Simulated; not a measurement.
# Sb4C2SnMnCo2, r2SCAN: a self-consistent calculation at fixed positions

Program: an electronic-structure code (development build), plane waves with its own PAW datasets. The cell is a stack of two films. It was generated, and needn't be a real material.

## Input

Lengths are in Å, energies in eV and positions fractional. Keys for the starting density, mixing and convergence are left out.

```yaml
crystal:
  lattice:
    - [4.275192, 0.103258, -0.040655]
    - [2.048172, -3.667568, -0.078636]
    - [-0.106167, 0.175824, 11.457562]
  atoms:
    - { symbol: Sb, position: [0.727933, 0.441576, 0.236995] }
    - { symbol: Sb, position: [0.000264, 0.811594, 0.542934] }
    - { symbol: Sb, position: [0.994626, 0.714454, 0.096287] }
    - { symbol: Sb, position: [0.364459, 0.121958, 0.415711] }
    - { symbol: C, position: [0.395307, 0.080642, 0.158089] }
    - { symbol: C, position: [0.703704, 0.467039, 0.479657] }
    - { symbol: Sn, position: [0.582312, 0.635564, 0.703029] }
    - { symbol: Mn, position: [0.231298, 0.234066, 0.851905], spin: 4.5 }
    - { symbol: Co, position: [0.538686, 0.595533, 0.923036], spin: 3.0 }
    - { symbol: Co, position: [0.859724, 0.955475, 0.768934], spin: 3.0 }
kpoints:
  mp_grid: { grid: [5, 5, 2], shift: [0.0, 0.5, 0.0] }
magnetization:
  spin_polarized: true
scf:
  occupations: { method: cold, width: 0.1126 }
hamiltonian:
  pseudopotentials: { kind: paw }
  xc: r2scan
basis:
  ecutwfc: 500
```

## Result

- Free energy: -46691.9077 eV per cell, -4669.1908 eV per atom (its zero depends on the PAW datasets)
- Energy extrapolated to zero smearing: -46691.9084 eV per cell
- Valence electrons: 131
- k-points at the start of the run: 26
- Spin: collinear
- Total spin moment of the cell: about 6.4 μB

Electrons near each atom are the smooth valence density's integral over a sphere (radii in Å: Sb 1.40, C 1.06, Sn 1.40, Mn 1.40, Co 1.39). The spheres may overlap, only waves up to 11 Å⁻¹ are summed, and the values aren't ionic charges. The spin moments are the program's own, from other spheres that don't overlap.

| Atom | Electrons | Spin moment, μB |
|---|---|---|
| Sb 1 | 13.13 | 0.01 |
| Sb 2 | 13.25 | 0.00 |
| Sb 3 | 13.16 | -0.01 |
| Sb 4 | 13.14 | 0.01 |
| C 5 | 3.34 | 0.07 |
| C 6 | 3.44 | -0.01 |
| Sn 7 | 12.54 | -0.03 |
| Mn 8 | 14.23 | 3.76 |
| Co 9 | 16.37 | 1.73 |
| Co 10 | 16.86 | 0.99 |

Long-wave Fourier components of the smooth valence density, as its integral over the cell times exp(-iG·r), in electrons:

| h k l | d, Å | Re | Im |
|---|---|---|---|
| 0 0 1 | 11.452 | 6.55 | 19.1 |
| 0 0 2 | 5.726 | -9.01 | 11.1 |
| 0 0 3 | 3.817 | -24.4 | -5.89 |
| 1 0 0 | 3.783 | -2.15 | 11.2 |
| 0 1 0 | 3.715 | -4.03 | 14.1 |
| 1 1 0 | 3.627 | -0.05 | -2.62 |
| 1 0 -1 | 3.594 | -1.51 | 0.87 |
| 1 0 1 | 3.590 | -5.86 | -0.41 |
| 0 1 -1 | 3.567 | -4.28 | -6.09 |
| 0 1 1 | 3.501 | -24.3 | 12.3 |
| 1 1 -1 | 3.491 | 5.83 | -12.3 |
| 1 1 1 | 3.426 | -1.86 | 2.06 |
| 0 1 -2 | 3.162 | -26.8 | 5.99 |
| 1 0 -2 | 3.158 | -13.1 | 2.11 |

This state isn't known to be the ground state.
